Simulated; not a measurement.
# La2Se2, PBE: a self-consistent calculation at fixed positions

Program: an electronic-structure code (development build), plane waves with its own PAW datasets. The cell is strained, with displaced atoms. It was generated, and needn't be a real material.

## Input

Lengths are in Å, energies in eV and positions fractional. Keys for the starting density, mixing and convergence are left out.

```yaml
crystal:
  lattice:
    - [-3.093531, -0.025016, 3.028815]
    - [3.029923, -0.034898, 2.965206]
    - [-0.009883, 5.916093, -0.059914]
  atoms:
    - { symbol: La, position: [0.988604, 0.941805, 0.003837] }
    - { symbol: La, position: [0.472236, 0.487104, 0.493014] }
    - { symbol: Se, position: [0.021286, 0.005352, 0.481042] }
    - { symbol: Se, position: [0.489209, 0.500212, 0.021274] }
kpoints:
  mp_grid: { grid: [4, 4, 3], shift: [0.0, 0.0, 0.5] }
magnetization:
  spin_polarized: false
scf:
  occupations: { method: fermi_dirac }
  lower_state_search: "off"
hamiltonian:
  pseudopotentials: { kind: paw }
  xc: pbe
basis:
  ecutwfc: 420
```

## Result

- Free energy: -23445.8013 eV per cell, -5861.4503 eV per atom (its zero depends on the PAW datasets)
- Energy extrapolated to zero smearing: -23445.7714 eV per cell
- Valence electrons: 54
- k-points at the start of the run: 26
- Spin: not polarised

Electrons near each atom are the smooth valence density's integral over a sphere (radii in Å: La 1.40, Se 1.40). The spheres may overlap, only waves up to 11 Å⁻¹ are summed, and the values aren't ionic charges.

| Atom | Electrons |
|---|---|
| La 1 | 8.28 |
| La 2 | 8.30 |
| Se 3 | 15.23 |
| Se 4 | 15.24 |

Long-wave Fourier components of the smooth valence density, as its integral over the cell times exp(-iG·r), in electrons:

| h k l | d, Å | Re | Im |
|---|---|---|---|
| 0 0 1 | 5.915 | -0.03 | -4.20 |
| 1 0 0 | 4.328 | -0.02 | -3.33 |
| 0 1 0 | 4.238 | -0.40 | 1.35 |
| 1 0 -1 | 3.513 | -13.2 | 1.76 |
| 1 0 1 | 3.473 | -13.9 | 2.30 |
| 0 1 -1 | 3.473 | -14.0 | 2.35 |
| 0 1 1 | 3.418 | -14.0 | 2.86 |
| 1 -1 0 | 3.061 | 30.2 | -1.16 |
| 1 1 0 | 2.996 | 29.1 | 1.60 |
| 0 0 2 | 2.958 | 28.7 | -0.15 |
| 1 -1 1 | 2.723 | -0.16 | -2.38 |
| 1 -1 -1 | 2.715 | -0.08 | 3.26 |
| 1 1 -1 | 2.695 | -0.06 | 5.66 |
| 1 1 1 | 2.651 | -0.12 | 0.11 |

This state isn't known to be the ground state.
